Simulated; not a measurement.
# N4Rh2, HSE06: a self-consistent calculation at fixed positions

Program: an electronic-structure code (development build), plane waves with its own PAW datasets. The cell is a known structure type with other elements put in, at an estimated volume. It was generated, and needn't be a real material.

## Input

Lengths are in Å, energies in eV and positions fractional. Keys for the starting density, mixing and convergence are left out.

```yaml
crystal:
  lattice:
    - [4.520909, 0.0, 0.0]
    - [0.0, 4.520909, 0.0]
    - [0.0, 0.0, 3.111964]
  atoms:
    - { symbol: "N", position: [0.307, 0.307, 0.0], spin: 0.0 }
    - { symbol: "N", position: [0.193, 0.807, 0.5], spin: 0.0 }
    - { symbol: "N", position: [0.693, 0.693, 0.0], spin: 0.0 }
    - { symbol: "N", position: [0.807, 0.193, 0.5], spin: 0.0 }
    - { symbol: Rh, position: [0.0, 0.0, 0.0], spin: 1.0 }
    - { symbol: Rh, position: [0.5, 0.5, 0.5], spin: 1.0 }
kpoints:
  mp_grid: { grid: [4, 4, 6], shift: [0, 0, 0] }
magnetization:
  spin_polarized: true
scf:
  occupations: { method: fermi_dirac, width: 0.0329 }
hamiltonian:
  pseudopotentials: { kind: paw }
  xc: hse06
basis:
  ecutwfc: 420
```

## Result

- Free energy: -14336.9737 eV per cell, -2389.4956 eV per atom (its zero depends on the PAW datasets)
- Energy extrapolated to zero smearing: -14336.9710 eV per cell
- Valence electrons: 54
- k-points at the start of the run: 24
- Spin: collinear
- Total spin moment of the cell: about 2.6 μB

Electrons near each atom are the smooth valence density's integral over a sphere (radii in Å: N 1.02, Rh 1.40). The spheres may overlap, only waves up to 11 Å⁻¹ are summed, and the values aren't ionic charges. The spin moments are the program's own, from other spheres that don't overlap.

| Atom | Electrons | Spin moment, μB |
|---|---|---|
| N 1 | 4.82 | 0.57 |
| N 2 | 4.82 | 0.57 |
| N 3 | 4.82 | 0.57 |
| N 4 | 4.82 | 0.57 |
| Rh 5 | 17.23 | -0.08 |
| Rh 6 | 17.23 | -0.08 |

Long-wave Fourier components of the smooth valence density, as its integral over the cell times exp(-iG·r), in electrons:

| h k l | d, Å | Re | Im |
|---|---|---|---|
| 1 1 0 | 3.197 | 24.0 | 0.00 |
| 1 -1 0 | 3.197 | 24.0 | 0.00 |
| 0 1 1 | 2.563 | 14.2 | 0.00 |
| 0 1 -1 | 2.563 | 14.2 | 0.00 |
| 1 0 1 | 2.563 | 14.2 | 0.00 |
| 1 0 -1 | 2.563 | 14.2 | 0.00 |
| 0 2 0 | 2.260 | 8.30 | 0.00 |
| 2 0 0 | 2.260 | 8.30 | 0.00 |
| 1 1 1 | 2.230 | -8.28 | 0.00 |
| 1 1 -1 | 2.230 | -8.28 | 0.00 |
| 1 -1 1 | 2.230 | 8.28 | 0.00 |
| 1 -1 -1 | 2.230 | 8.28 | 0.00 |
| 1 2 0 | 2.022 | 5.10 | 0.00 |
| 1 -2 0 | 2.022 | -5.10 | 0.00 |

This state isn't known to be the ground state.
